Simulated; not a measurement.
# Co3B2Ce, a composed functional: a self-consistent calculation at fixed positions

Program: an electronic-structure code (development build), plane waves with its own PAW datasets. The cell is strained, with displaced atoms. It was generated, and needn't be a real material.

## Input

Lengths are in Å, energies in eV and positions fractional. Keys for the starting density, mixing and convergence are left out.

```yaml
crystal:
  lattice:
    - [5.09683923, 0.01564658, -0.03986122]
    - [-2.53486929, 4.35266303, 0.01818866]
    - [-0.02392776, -0.00120741, 2.98436212]
  atoms:
    - { symbol: Co, position: [0.50037691, 0.02590183, 0.50477922] }
    - { symbol: Co, position: [0.48210748, 0.49766342, 0.53336292] }
    - { symbol: Co, position: [0.00319201, 0.50256891, 0.49729304] }
    - { symbol: B, position: [0.32830816, 0.67269307, 0.95670544] }
    - { symbol: B, position: [0.65117774, 0.33320607, 0.00058879] }
    - { symbol: Ce, position: [0.98456084, 0.99415915, 0.03440487] }
kpoints:
  mp_grid: { grid: [2, 3, 4], shift: [0, 0, 0] }
magnetization:
  spin_polarized: false
scf:
  occupations: { method: fermi_dirac, width: 0.0376 }
hamiltonian:
  pseudopotentials: { kind: paw }
  xc: { exchange: pbe, correlation: pbe, exx: { coeff: 0.345 } }
basis:
  ecutwfc: 420
```

## Result

The hybrid ran on the mesh above. Its free energy and density were then corrected to a 4×4×6 mesh, by adding the change that a PBE run showed between the two meshes.

- Free energy: -22261.4107 eV per cell, -3710.2351 eV per atom (its zero depends on the PAW datasets)
- Valence electrons: 69
- k-points at the start of the run: 14
- Spin: not polarised

Electrons near each atom are the smooth valence density's integral over a sphere (radii in Å: Co 1.39, B 1.15, Ce 1.40). The spheres may overlap, only waves up to 11 Å⁻¹ are summed, and the values aren't ionic charges.

| Atom | Electrons |
|---|---|
| Co 1 | 17.54 |
| Co 2 | 17.53 |
| Co 3 | 17.45 |
| B 4 | 3.05 |
| B 5 | 3.02 |
| Ce 6 | 9.32 |

Long-wave Fourier components of the smooth valence density, as its integral over the cell times exp(-iG·r), in electrons:

| h k l | d, Å | Re | Im |
|---|---|---|---|
| 1 0 0 | 4.412 | -9.50 | -1.35 |
| 1 -1 0 | 4.388 | -9.29 | -0.58 |
| 0 1 0 | 4.360 | -9.58 | -2.07 |
| 0 0 1 | 2.984 | -30.7 | 2.28 |
| 2 -1 0 | 2.548 | -6.58 | 0.45 |
| 1 1 0 | 2.532 | -6.60 | 4.28 |
| 1 -2 0 | 2.518 | -6.01 | -4.21 |
| 1 0 -1 | 2.488 | 12.3 | 5.37 |
| 1 -1 -1 | 2.483 | 13.8 | -0.70 |
| 0 1 -1 | 2.463 | 13.2 | 4.48 |
| 0 1 1 | 2.462 | 12.9 | -0.68 |
| 1 0 1 | 2.456 | 13.3 | -1.94 |
| 1 -1 1 | 2.453 | 12.9 | 2.18 |
| 2 0 0 | 2.206 | 32.2 | 2.10 |

This state isn't known to be the ground state.
